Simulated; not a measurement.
# Pd2Eu, PBE: a self-consistent calculation at fixed positions

Program: an electronic-structure code (development build), plane waves with its own PAW datasets. The cell is strained, with displaced atoms. It was generated, and needn't be a real material.

## Input

Lengths are in Å, energies in eV and positions fractional. Keys for the starting density, mixing and convergence are left out.

```yaml
crystal:
  lattice:
    - [0.014539, 4.182716, 0.000903]
    - [4.257251, 0.014539, 0.039183]
    - [2.090246, 2.097575, -4.902255]
  atoms:
    - { symbol: Pd, position: [0.812393, 0.291493, 0.459966] }
    - { symbol: Pd, position: [0.228821, 0.733942, 0.514866] }
    - { symbol: Eu, position: [0.956737, 0.049848, 0.010827] }
kpoints:
  mp_grid: { grid: [5, 5, 4], shift: [0.0, 0.0, 0.0] }
magnetization:
  spin_polarized: true
  magnetic_field: -13.18
scf:
  occupations: { method: cold, width: 0.141 }
hamiltonian:
  pseudopotentials: { kind: paw }
  xc: pbe
basis:
  ecutwfc: 420
```

## Result

- Free energy: -22712.6261 eV per cell, -7570.8754 eV per atom (its zero depends on the PAW datasets)
- Energy extrapolated to zero smearing: -22712.6478 eV per cell
- Valence electrons: 53
- k-points at the start of the run: 51
- Spin: collinear
- Total spin moment of the cell: about -6.9 μB

Electrons near each atom are the smooth valence density's integral over a sphere (radii in Å: Pd 1.40, Eu 1.40). The spheres may overlap, only waves up to 11 Å⁻¹ are summed, and the values aren't ionic charges. The spin moments are the program's own, from other spheres that don't overlap.

| Atom | Electrons | Spin moment, μB |
|---|---|---|
| Pd 1 | 17.09 | 0.04 |
| Pd 2 | 17.08 | 0.04 |
| Eu 3 | 14.72 | -6.71 |

Long-wave Fourier components of the smooth valence density, as its integral over the cell times exp(-iG·r), in electrons:

| h k l | d, Å | Re | Im |
|---|---|---|---|
| 0 0 1 | 4.922 | -16.8 | -3.29 |
| 0 1 0 | 3.933 | 6.21 | -3.22 |
| 0 1 1 | 3.881 | 11.1 | -4.34 |
| 1 0 0 | 3.850 | 18.3 | 2.20 |
| 1 0 1 | 3.849 | 8.95 | 2.48 |
| 1 1 1 | 2.994 | -12.5 | 1.83 |
| 1 -1 0 | 2.973 | -14.9 | 6.53 |
| 0 1 -1 | 2.622 | 15.4 | -3.20 |
| 1 0 -1 | 2.582 | -0.43 | 4.58 |
| 1 0 2 | 2.581 | 6.67 | 1.08 |
| 0 1 2 | 2.576 | 10.9 | -3.36 |
| 1 1 0 | 2.573 | 26.3 | -4.17 |
| 1 -1 1 | 2.559 | 27.3 | 4.77 |
| 1 1 2 | 2.543 | 28.1 | -2.45 |

This state isn't known to be the ground state.
